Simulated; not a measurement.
# Ni3Se4Cs2, a composed functional: a self-consistent calculation at fixed positions

Program: an electronic-structure code (development build), plane waves with its own PAW datasets. The cell is a known structure type with other elements put in, at an estimated volume. It was generated, and needn't be a real material.

## Input

Lengths are in Å, energies in eV and positions fractional. Keys for the starting density, mixing and convergence are left out.

```yaml
crystal:
  lattice:
    - [-5.499864, 0.0, 3.236108]
    - [5.499864, 0.0, 3.236108]
    - [0.0, 6.887491, 3.236108]
  atoms:
    - { symbol: Ni, position: [0.0, 0.0, 0.0] }
    - { symbol: Se, position: [0.719, 0.049, 0.232] }
    - { symbol: Se, position: [0.281, 0.951, 0.768] }
    - { symbol: Se, position: [0.951, 0.281, 0.768] }
    - { symbol: Se, position: [0.049, 0.719, 0.232] }
    - { symbol: Ni, position: [0.0, 0.5, 0.0] }
    - { symbol: Ni, position: [0.5, 0.0, 0.0] }
    - { symbol: Cs, position: [0.658, 0.658, 0.684] }
    - { symbol: Cs, position: [0.342, 0.342, 0.316] }
kpoints:
  mp_grid: { grid: [4, 4, 3], shift: [0.5, 0.5, 0.5] }
magnetization:
  spin_polarized: false
scf:
  occupations: { method: fermi_dirac, width: 0.03 }
  lower_state_search: "off"
hamiltonian:
  pseudopotentials: { kind: paw }
  xc: { exchange: { pbe: 0.61, rpbe: 0.39 }, correlation: pbesol }
basis:
  ecutwfc: 420
```

## Result

- Free energy: -50827.3445 eV per cell, -5647.4827 eV per atom (its zero depends on the PAW datasets)
- Energy extrapolated to zero smearing: -50827.3445 eV per cell
- Valence electrons: 136
- k-points at the start of the run: 16
- Spin: not polarised

Electrons near each atom are the smooth valence density's integral over a sphere (radii in Å: Ni 1.38, Se 1.40, Cs 1.40). The spheres may overlap, only waves up to 11 Å⁻¹ are summed, and the values aren't ionic charges.

| Atom | Electrons |
|---|---|
| Ni 1 | 17.64 |
| Se 2 | 15.04 |
| Se 3 | 15.04 |
| Se 4 | 15.04 |
| Se 5 | 15.04 |
| Ni 6 | 17.53 |
| Ni 7 | 17.53 |
| Cs 8 | 6.71 |
| Cs 9 | 6.71 |

Long-wave Fourier components of the smooth valence density, as its integral over the cell times exp(-iG·r), in electrons:

| h k l | d, Å | Re | Im |
|---|---|---|---|
| 0 0 1 | 6.888 | 51.8 | 0.00 |
| 1 -1 0 | 5.500 | -31.2 | 0.00 |
| 0 1 0 | 5.170 | 30.8 | 0.00 |
| 1 0 0 | 5.170 | 30.8 | 0.00 |
| 0 1 1 | 5.170 | 30.8 | 0.00 |
| 1 0 1 | 5.170 | 30.8 | 0.00 |
| 1 -1 1 | 4.298 | -22.3 | 0.00 |
| 1 -1 -1 | 4.298 | -22.3 | 0.00 |
| 0 1 2 | 3.545 | 8.33 | 0.00 |
| 0 1 -1 | 3.545 | 8.33 | 0.00 |
| 1 0 2 | 3.545 | 8.33 | 0.00 |
| 1 0 -1 | 3.545 | 8.33 | 0.00 |
| 0 0 2 | 3.444 | -7.96 | 0.00 |
| 1 1 1 | 3.236 | 38.3 | 0.00 |

This state isn't known to be the ground state.
